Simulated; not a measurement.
# S10Sb3Pd3Er2Rb2, PBE +U: a self-consistent calculation at fixed positions

Program: an electronic-structure code (development build), plane waves with its own PAW datasets. The cell is a stack of two films. It was generated, and needn't be a real material.

## Input

Lengths are in Å, energies in eV and positions fractional. Keys for the starting density, mixing and convergence are left out.

```yaml
crystal:
  lattice:
    - [4.061818, -0.029512, -0.026734]
    - [-2.083269, 7.328867, 0.064258]
    - [-0.116985, 0.125515, 17.762055]
  atoms:
    - { symbol: S, position: [0.972131, 0.087613, 0.149947] }
    - { symbol: S, position: [0.429627, 0.00075, 0.315819] }
    - { symbol: S, position: [0.886665, 0.916487, 0.490226] }
    - { symbol: S, position: [0.215558, 0.568233, 0.064372] }
    - { symbol: S, position: [0.668351, 0.494869, 0.23136] }
    - { symbol: S, position: [0.143449, 0.412232, 0.398559] }
    - { symbol: Sb, position: [0.601159, 0.339883, 0.105121] }
    - { symbol: Sb, position: [0.067652, 0.244674, 0.270345] }
    - { symbol: Sb, position: [0.506445, 0.156215, 0.442427] }
    - { symbol: Pd, position: [0.870461, 0.868754, 0.017503], spin: 1.0 }
    - { symbol: Pd, position: [0.321898, 0.793871, 0.186328], spin: -1.0 }
    - { symbol: Pd, position: [0.785415, 0.692388, 0.35896], spin: 1.0 }
    - { symbol: Er, position: [0.814657, 0.894209, 0.673212], spin: 3.0 }
    - { symbol: Er, position: [0.265724, 0.817845, 0.893258], spin: -3.0 }
    - { symbol: S, position: [0.440026, 0.116129, 0.615758] }
    - { symbol: S, position: [0.879024, 0.029705, 0.838923] }
    - { symbol: S, position: [0.201625, 0.67481, 0.73064] }
    - { symbol: S, position: [0.67906, 0.600598, 0.962696] }
    - { symbol: Rb, position: [0.08299, 0.434809, 0.558291] }
    - { symbol: Rb, position: [0.536744, 0.356786, 0.78415] }
kpoints:
  mp_grid: { grid: [5, 3, 1], shift: [0.0, 0.5, 0.0] }
magnetization:
  spin_polarized: true
scf:
  occupations: { method: fermi_dirac }
hamiltonian:
  pseudopotentials: { kind: paw }
  xc: pbe
  hubbard:
    sites: [{ species: Er, l: f, u_eff: 5.61 }]
    projectors: all-electron-ortho-atomic
basis:
  ecutwfc: 420
```

## Result

- Free energy: -80109.7274 eV per cell, -4005.4864 eV per atom (its zero depends on the PAW datasets)
- Energy extrapolated to zero smearing: -80109.5392 eV per cell
- Valence electrons: 221
- k-points at the start of the run: 8
- Spin: collinear

Electrons near each atom are the smooth valence density's integral over a sphere (radii in Å: S 1.32, Sb 1.40, Pd 1.40, Er 1.40, Rb 1.40). The spheres may overlap, only waves up to 11 Å⁻¹ are summed, and the values aren't ionic charges. The spin moments are the program's own, from other spheres that don't overlap.

| Atom | Electrons | Spin moment, μB |
|---|---|---|
| S 1 | 5.27 | 0.00 |
| S 2 | 5.21 | 0.00 |
| S 3 | 5.12 | 0.00 |
| S 4 | 5.15 | 0.00 |
| S 5 | 5.22 | 0.00 |
| S 6 | 5.26 | 0.00 |
| Sb 7 | 12.92 | 0.00 |
| Sb 8 | 12.98 | 0.00 |
| Sb 9 | 12.88 | 0.00 |
| Pd 10 | 17.25 | 0.00 |
| Pd 11 | 16.88 | 0.00 |
| Pd 12 | 16.88 | -0.02 |
| Er 13 | 19.66 | 2.94 |
| Er 14 | 19.73 | -2.96 |
| S 15 | 5.30 | 0.00 |
| S 16 | 5.31 | 0.00 |
| S 17 | 5.33 | 0.00 |
| S 18 | 5.43 | 0.00 |
| Rb 19 | 7.50 | 0.00 |
| Rb 20 | 7.48 | 0.00 |

Long-wave Fourier components of the smooth valence density, as its integral over the cell times exp(-iG·r), in electrons:

| h k l | d, Å | Re | Im |
|---|---|---|---|
| 0 0 1 | 17.760 | 10.3 | -22.6 |
| 0 0 2 | 8.880 | -8.75 | 1.32 |
| 0 1 0 | 7.313 | 25.3 | 31.9 |
| 0 1 1 | 6.795 | -16.8 | 43.0 |
| 0 1 -1 | 6.729 | 15.5 | 8.92 |
| 0 0 3 | 5.920 | 11.7 | -4.72 |
| 0 1 2 | 5.684 | -8.26 | -0.10 |
| 0 1 -2 | 5.607 | 11.0 | 3.88 |
| 0 1 3 | 4.633 | -6.61 | 33.1 |
| 0 1 -3 | 4.570 | 19.1 | 14.1 |
| 0 0 4 | 4.440 | -16.7 | 17.1 |
| 1 -1 0 | 3.928 | 9.45 | -9.42 |
| 1 0 0 | 3.899 | 4.60 | 9.76 |
| 1 -1 -1 | 3.848 | -1.60 | -7.92 |

This state isn't known to be the ground state. An open f shell has many self-consistent states, and a run often ends in a higher one.
